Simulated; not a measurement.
# Al2W2O8, PBE: a self-consistent calculation at fixed positions

Program: an electronic-structure code (development build), plane waves with its own PAW datasets. The cell matches entry 1544388 of the Crystallography Open Database, at 1.009 times its volume per atom.

## Input

Lengths are in Å, energies in eV and positions fractional. Keys for the starting density, mixing and convergence are left out.

```yaml
crystal:
  lattice:
    - [4.547495, 2.860675, 0.0]
    - [4.547495, -2.860675, 0.0]
    - [0.18197, 0.0, -4.550373]
  atoms:
    - { symbol: Al, position: [0.259, 0.259, 0.5142] }
    - { symbol: Al, position: [0.741, 0.741, 0.4858] }
    - { symbol: W, position: [0.7716, 0.2284, 0.0] }
    - { symbol: W, position: [0.2284, 0.7716, 0.0] }
    - { symbol: O, position: [0.3953, 0.9055, 0.6988] }
    - { symbol: O, position: [0.0945, 0.6047, 0.3012] }
    - { symbol: O, position: [0.6047, 0.0945, 0.3012] }
    - { symbol: O, position: [0.9055, 0.3953, 0.6988] }
    - { symbol: O, position: [0.1141, 0.1141, 0.2209] }
    - { symbol: O, position: [0.8859, 0.8859, 0.7791] }
    - { symbol: O, position: [0.4023, 0.4023, 0.8025] }
    - { symbol: O, position: [0.5977, 0.5977, 0.1975] }
kpoints:
  mp_grid: { grid: [4, 4, 4], shift: [0.5, 0.5, 0.0] }
magnetization:
  spin_polarized: false
scf:
  occupations: { method: gaussian, width: 0.0421 }
  lower_state_search: "off"
hamiltonian:
  pseudopotentials: { kind: paw }
  xc: pbe
basis:
  ecutwfc: 420
```

## Result

- Free energy: -26393.7448 eV per cell, -2199.4787 eV per atom (its zero depends on the PAW datasets)
- Energy extrapolated to zero smearing: -26393.7448 eV per cell
- Valence electrons: 82
- k-points at the start of the run: 22
- Spin: not polarised

Electrons near each atom are the smooth valence density's integral over a sphere (radii in Å: Al 1.40, W 1.40, O 0.95). The spheres may overlap, only waves up to 11 Å⁻¹ are summed, and the values aren't ionic charges.

| Atom | Electrons |
|---|---|
| Al 1 | 3.78 |
| Al 2 | 3.78 |
| W 3 | 13.38 |
| W 4 | 13.38 |
| O 5 | 5.87 |
| O 6 | 5.87 |
| O 7 | 5.87 |
| O 8 | 5.87 |
| O 9 | 5.84 |
| O 10 | 5.84 |
| O 11 | 5.84 |
| O 12 | 5.84 |

Long-wave Fourier components of the smooth valence density, as its integral over the cell times exp(-iG·r), in electrons:

| h k l | d, Å | Re | Im |
|---|---|---|---|
| 0 1 0 | 4.842 | 2.39 | 0.00 |
| 1 0 0 | 4.842 | 2.39 | 0.00 |
| 0 0 1 | 4.550 | 16.1 | 0.00 |
| 1 1 0 | 4.544 | 15.8 | 0.00 |
| 0 1 1 | 3.352 | 0.63 | 0.00 |
| 1 0 1 | 3.352 | 0.63 | 0.00 |
| 1 1 1 | 3.281 | 19.4 | 0.00 |
| 0 1 -1 | 3.281 | 1.28 | 0.00 |
| 1 0 -1 | 3.281 | 1.28 | 0.00 |
| 1 1 -1 | 3.153 | 19.8 | 0.00 |
| 1 -1 0 | 2.861 | -12.4 | 0.00 |
| 1 2 0 | 2.677 | -0.96 | 0.00 |
| 2 1 0 | 2.677 | -0.96 | 0.00 |
| 1 -1 1 | 2.422 | -1.97 | 0.00 |

This state isn't known to be the ground state.
